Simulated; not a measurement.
# O8Se2Pt4, PBE: a self-consistent calculation at fixed positions

Program: an electronic-structure code (development build), plane waves with its own PAW datasets. The cell is a known structure type with other elements put in, then strained and with its atoms displaced. It was generated, and needn't be a real material.

## Input

Lengths are in Å, energies in eV and positions fractional. Keys for the starting density, mixing and convergence are left out.

```yaml
crystal:
  lattice:
    - [-2.973955, 5.00518, 0.039003]
    - [2.97755, 0.050896, 6.258765]
    - [3.042005, 5.044827, 0.010664]
  atoms:
    - { symbol: O, position: [0.800352, 0.114613, 0.255679] }
    - { symbol: O, position: [0.299072, 0.108594, 0.152409] }
    - { symbol: O, position: [0.111646, 0.392444, 0.314455] }
    - { symbol: O, position: [0.242388, 0.382651, 0.839165] }
    - { symbol: O, position: [0.184558, 0.908716, 0.742711] }
    - { symbol: O, position: [0.683307, 0.873604, 0.893598] }
    - { symbol: O, position: [0.845796, 0.613656, 0.688479] }
    - { symbol: O, position: [0.716744, 0.584701, 0.231568] }
    - { symbol: Se, position: [0.104004, 0.247368, 0.140075] }
    - { symbol: Se, position: [0.900185, 0.767612, 0.86385] }
    - { symbol: Pt, position: [0.450897, 0.250135, 0.452517] }
    - { symbol: Pt, position: [0.801246, 0.210357, 0.824946] }
    - { symbol: Pt, position: [0.551035, 0.730972, 0.558719] }
    - { symbol: Pt, position: [0.173021, 0.749912, 0.222072] }
kpoints:
  mp_grid: { grid: [4, 3, 4], shift: [0.0, 0.5, 0.0] }
magnetization:
  spin_polarized: false
scf:
  occupations: { method: fermi_dirac }
  lower_state_search: "off"
hamiltonian:
  pseudopotentials: { kind: paw }
  xc: pbe
basis:
  ecutwfc: 420
```

## Result

- Free energy: -65540.4297 eV per cell, -4681.4593 eV per atom (its zero depends on the PAW datasets)
- Energy extrapolated to zero smearing: -65540.2303 eV per cell
- Valence electrons: 152
- k-points at the start of the run: 26
- Spin: not polarised

Electrons near each atom are the smooth valence density's integral over a sphere (radii in Å: O 0.95, Se 1.40, Pt 1.40). The spheres may overlap, only waves up to 11 Å⁻¹ are summed, and the values aren't ionic charges.

| Atom | Electrons |
|---|---|
| O 1 | 5.95 |
| O 2 | 5.76 |
| O 3 | 5.82 |
| O 4 | 6.02 |
| O 5 | 6.11 |
| O 6 | 5.93 |
| O 7 | 5.66 |
| O 8 | 5.59 |
| Se 9 | 19.76 |
| Se 10 | 18.90 |
| Pt 11 | 16.65 |
| Pt 12 | 16.63 |
| Pt 13 | 16.59 |
| Pt 14 | 16.61 |

Long-wave Fourier components of the smooth valence density, as its integral over the cell times exp(-iG·r), in electrons:

| h k l | d, Å | Re | Im |
|---|---|---|---|
| 0 1 0 | 6.272 | 3.33 | -0.68 |
| 1 0 1 | 5.024 | 2.83 | -0.32 |
| 0 0 1 | 4.803 | 4.77 | -2.39 |
| 0 1 1 | 4.792 | -4.72 | 0.44 |
| 1 0 0 | 4.771 | 10.9 | 1.61 |
| 1 -1 0 | 4.727 | 9.95 | 0.77 |
| 1 1 1 | 3.941 | -3.65 | 3.57 |
| 1 -1 1 | 3.902 | -2.34 | 10.1 |
| 1 1 0 | 3.263 | -10.2 | 1.79 |
| 0 1 -1 | 3.262 | 21.5 | -6.51 |
| 0 2 1 | 3.252 | -9.84 | 4.63 |
| 1 -2 0 | 3.220 | -22.2 | -3.70 |
| 0 2 0 | 3.136 | -57.7 | -5.82 |
| 1 -1 -1 | 3.008 | -0.04 | 1.19 |

This state isn't known to be the ground state.
